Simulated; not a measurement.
# ITmO4Cu2, r2SCAN: a self-consistent calculation at fixed positions

Program: an electronic-structure code (development build), plane waves with its own PAW datasets. The cell is a known structure type with other elements put in, at an estimated volume. It was generated, and needn't be a real material.

## Input

Lengths are in Å, energies in eV and positions fractional. Keys for the starting density, mixing and convergence are left out.

```yaml
crystal:
  lattice:
    - [3.545281, 0.0, 0.0]
    - [0.0, 3.545281, 0.0]
    - [0.0, 0.0, 8.722604]
  atoms:
    - { symbol: I, position: [0.0, 0.0, 0.5] }
    - { symbol: Tm, position: [0.0, 0.0, 0.0] }
    - { symbol: O, position: [0.5, 0.0, 0.862] }
    - { symbol: O, position: [0.0, 0.5, 0.862] }
    - { symbol: O, position: [0.5, 0.0, 0.138] }
    - { symbol: O, position: [0.0, 0.5, 0.138] }
    - { symbol: Cu, position: [0.5, 0.5, 0.7423] }
    - { symbol: Cu, position: [0.5, 0.5, 0.2577] }
kpoints:
  mp_grid: { grid: [5, 5, 2], shift: [0.5, 0.5, 0.5] }
magnetization:
  spin_polarized: false
scf:
  occupations: { method: fermi_dirac }
  lower_state_search: standard
hamiltonian:
  pseudopotentials: { kind: paw }
  xc: r2scan
basis:
  ecutwfc: 500
```

## Result

- Free energy: -35983.7699 eV per cell, -4497.9712 eV per atom (its zero depends on the PAW datasets)
- Energy extrapolated to zero smearing: -35983.5849 eV per cell
- Valence electrons: 102
- k-points at the start of the run: 6
- Spin: not polarised

Electrons near each atom are the smooth valence density's integral over a sphere (radii in Å: I 1.40, Tm 1.40, O 0.95, Cu 1.40). The spheres may overlap, only waves up to 11 Å⁻¹ are summed, and the values aren't ionic charges.

| Atom | Electrons |
|---|---|
| I 1 | 15.06 |
| Tm 2 | 21.55 |
| O 3 | 5.69 |
| O 4 | 5.69 |
| O 5 | 5.69 |
| O 6 | 5.69 |
| Cu 7 | 18.47 |
| Cu 8 | 18.47 |

Long-wave Fourier components of the smooth valence density, as its integral over the cell times exp(-iG·r), in electrons:

| h k l | d, Å | Re | Im |
|---|---|---|---|
| 0 0 1 | 8.723 | 19.2 | 0.00 |
| 0 0 2 | 4.361 | -4.60 | 0.00 |
| 0 1 0 | 3.545 | -2.17 | 0.00 |
| 1 0 0 | 3.545 | -2.17 | 0.00 |
| 0 1 1 | 3.284 | 7.07 | 0.00 |
| 0 1 -1 | 3.284 | 7.07 | 0.00 |
| 1 0 1 | 3.284 | 7.07 | 0.00 |
| 1 0 -1 | 3.284 | 7.07 | 0.00 |
| 0 0 3 | 2.908 | -5.38 | 0.00 |
| 0 1 2 | 2.751 | 51.8 | 0.00 |
| 0 1 -2 | 2.751 | 51.8 | 0.00 |
| 1 0 2 | 2.751 | 51.8 | 0.00 |
| 1 0 -2 | 2.751 | 51.8 | 0.00 |
| 1 1 0 | 2.507 | 33.3 | 0.00 |

This state isn't known to be the ground state.
